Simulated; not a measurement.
# Li2AlBeB2O6, a composed functional: a self-consistent calculation at fixed positions

Program: an electronic-structure code (development build), plane waves with its own PAW datasets. The cell is a crystal's, with a point defect. It was generated, and needn't be a real material.

## Input

Lengths are in Å, energies in eV and positions fractional. Keys for the starting density, mixing and convergence are left out.

```yaml
crystal:
  lattice:
    - [4.858054, -0.063543, -0.01673]
    - [2.327972, 4.275623, 0.001477]
    - [1.871652, 1.555034, 5.501258]
  atoms:
    - { symbol: Li, position: [0.745631, 0.135696, 0.140335] }
    - { symbol: Li, position: [0.260826, 0.919714, 0.839857] }
    - { symbol: Al, position: [0.362848, 0.741884, 0.315267] }
    - { symbol: Be, position: [0.642226, 0.271647, 0.661531] }
    - { symbol: B, position: [0.082443, 0.41598, 0.28496] }
    - { symbol: B, position: [0.916717, 0.631678, 0.694461] }
    - { symbol: O, position: [0.108111, 0.692705, 0.219669] }
    - { symbol: O, position: [0.887654, 0.328497, 0.753983] }
    - { symbol: O, position: [0.316124, 0.104095, 0.259894] }
    - { symbol: O, position: [0.626182, 0.921103, 0.741686] }
    - { symbol: O, position: [0.262855, 0.566551, 0.667721] }
    - { symbol: O, position: [0.730104, 0.421338, 0.340811] }
kpoints:
  mp_grid: { grid: [4, 4, 3], shift: [0.0, 0.0, 0.5] }
magnetization:
  spin_polarized: false
scf:
  occupations: { method: cold, width: 0.098 }
  lower_state_search: "off"
hamiltonian:
  pseudopotentials: { kind: paw }
  xc: { exchange: pbe, correlation: pbe }
total_charge: 2
basis:
  ecutwfc: 420
```

## Result

- Free energy: -4777.2572 eV per cell, -398.1048 eV per atom (its zero depends on the PAW datasets)
- Energy extrapolated to zero smearing: -4777.2581 eV per cell
- Valence electrons: 51
- k-points at the start of the run: 26
- Spin: not polarised

Electrons near each atom are the smooth valence density's integral over a sphere (radii in Å: Li 1.40, Al 1.40, Be 1.31, B 1.15, O 0.95). The spheres may overlap, only waves up to 11 Å⁻¹ are summed, and the values aren't ionic charges.

| Atom | Electrons |
|---|---|
| Li 1 | 2.93 |
| Li 2 | 3.68 |
| Al 3 | 5.02 |
| Be 4 | 3.75 |
| B 5 | 4.48 |
| B 6 | 3.95 |
| O 7 | 6.01 |
| O 8 | 5.75 |
| O 9 | 5.90 |
| O 10 | 5.72 |
| O 11 | 5.70 |
| O 12 | 5.77 |

Long-wave Fourier components of the smooth valence density, as its integral over the cell times exp(-iG·r), in electrons:

| h k l | d, Å | Re | Im |
|---|---|---|---|
| 0 0 1 | 5.504 | -4.89 | -0.15 |
| 1 0 0 | 4.243 | 2.58 | -1.14 |
| 0 1 0 | 4.136 | -4.27 | -0.80 |
| 1 1 1 | 3.964 | -0.52 | -1.04 |
| 0 1 1 | 3.862 | 3.79 | 0.80 |
| 1 1 0 | 3.820 | -0.47 | -1.00 |
| 1 0 1 | 3.650 | -3.70 | -1.95 |
| 1 0 -1 | 3.131 | 5.56 | 0.77 |
| 0 1 -1 | 2.938 | 7.88 | 0.28 |
| 1 1 2 | 2.831 | 16.2 | 0.54 |
| 0 0 2 | 2.752 | -23.7 | -1.44 |
| 1 1 -1 | 2.678 | -0.72 | 1.87 |
| 0 1 2 | 2.657 | 3.48 | 1.01 |
| 1 -1 0 | 2.504 | -13.0 | -1.23 |

This state isn't known to be the ground state.
